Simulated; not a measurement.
# Y2Mn2Bi4, a composed functional +U: a self-consistent calculation at fixed positions

Program: an electronic-structure code (development build), plane waves with its own PAW datasets. The cell is a known structure type with other elements put in, at an estimated volume. It was generated, and needn't be a real material.

## Input

Lengths are in Å, energies in eV and positions fractional. Keys for the starting density, mixing and convergence are left out.

```yaml
crystal:
  lattice:
    - [4.582291, 0.0, 0.0]
    - [0.0, 4.582291, 0.0]
    - [0.0, 0.0, 11.282618]
  atoms:
    - { symbol: "Y", position: [0.0, 0.5, 0.724] }
    - { symbol: "Y", position: [0.5, 0.0, 0.276] }
    - { symbol: Mn, position: [0.0, 0.0, 0.0] }
    - { symbol: Mn, position: [0.5, 0.5, 0.0] }
    - { symbol: Bi, position: [0.0, 0.0, 0.5] }
    - { symbol: Bi, position: [0.5, 0.5, 0.5] }
    - { symbol: Bi, position: [0.0, 0.5, 0.1615] }
    - { symbol: Bi, position: [0.5, 0.0, 0.8385] }
kpoints:
  mp_grid: { grid: [4, 4, 2], shift: [0.5, 0.5, 0.5] }
magnetization:
  spin_polarized: false
scf:
  occupations: { method: fermi_dirac }
  lower_state_search: "off"
hamiltonian:
  pseudopotentials: { kind: paw }
  xc: { exchange: rpbe, correlation: pbe }
  hubbard:
    projectors: all-electron-ortho-atomic
    sites: [{ species: Mn, l: d, u_eff: 1.76 }]
basis:
  ecutwfc: 420
```

## Result

- Free energy: -65161.3165 eV per cell, -8145.1646 eV per atom (its zero depends on the PAW datasets)
- Energy extrapolated to zero smearing: -65161.1931 eV per cell
- Valence electrons: 112
- k-points at the start of the run: 3
- Spin: not polarised

Electrons near each atom are the smooth valence density's integral over a sphere (radii in Å: Y 1.40, Mn 1.40, Bi 1.40). The spheres may overlap, only waves up to 11 Å⁻¹ are summed, and the values aren't ionic charges.

| Atom | Electrons |
|---|---|
| Y 1 | 8.68 |
| Y 2 | 8.68 |
| Mn 3 | 13.99 |
| Mn 4 | 13.99 |
| Bi 5 | 12.88 |
| Bi 6 | 12.88 |
| Bi 7 | 12.89 |
| Bi 8 | 12.89 |

Eigenvalues of the Hubbard occupation matrices (for one spin):

- Mn 3 3d: 0.38 0.38 0.49 0.86 0.86
- Mn 4 3d: 0.38 0.38 0.49 0.86 0.86

Long-wave Fourier components of the smooth valence density, as its integral over the cell times exp(-iG·r), in electrons:

| h k l | d, Å | Re | Im |
|---|---|---|---|
| 0 0 1 | 11.283 | 12.4 | 0.00 |
| 0 0 2 | 5.641 | 24.4 | 0.00 |
| 0 1 1 | 4.245 | 0.00 | 4.01 |
| 0 1 -1 | 4.245 | 0.00 | -4.01 |
| 1 0 1 | 4.245 | 0.00 | -4.01 |
| 1 0 -1 | 4.245 | 0.00 | 4.01 |
| 0 0 3 | 3.761 | -9.21 | 0.00 |
| 0 1 2 | 3.557 | 0.00 | 20.6 |
| 0 1 -2 | 3.557 | 0.00 | -20.6 |
| 1 0 2 | 3.557 | 0.00 | -20.6 |
| 1 0 -2 | 3.557 | 0.00 | 20.6 |
| 1 1 0 | 3.240 | 10.4 | 0.00 |
| 1 -1 0 | 3.240 | 10.4 | 0.00 |
| 1 1 1 | 3.114 | -2.19 | 0.00 |

This state isn't known to be the ground state.
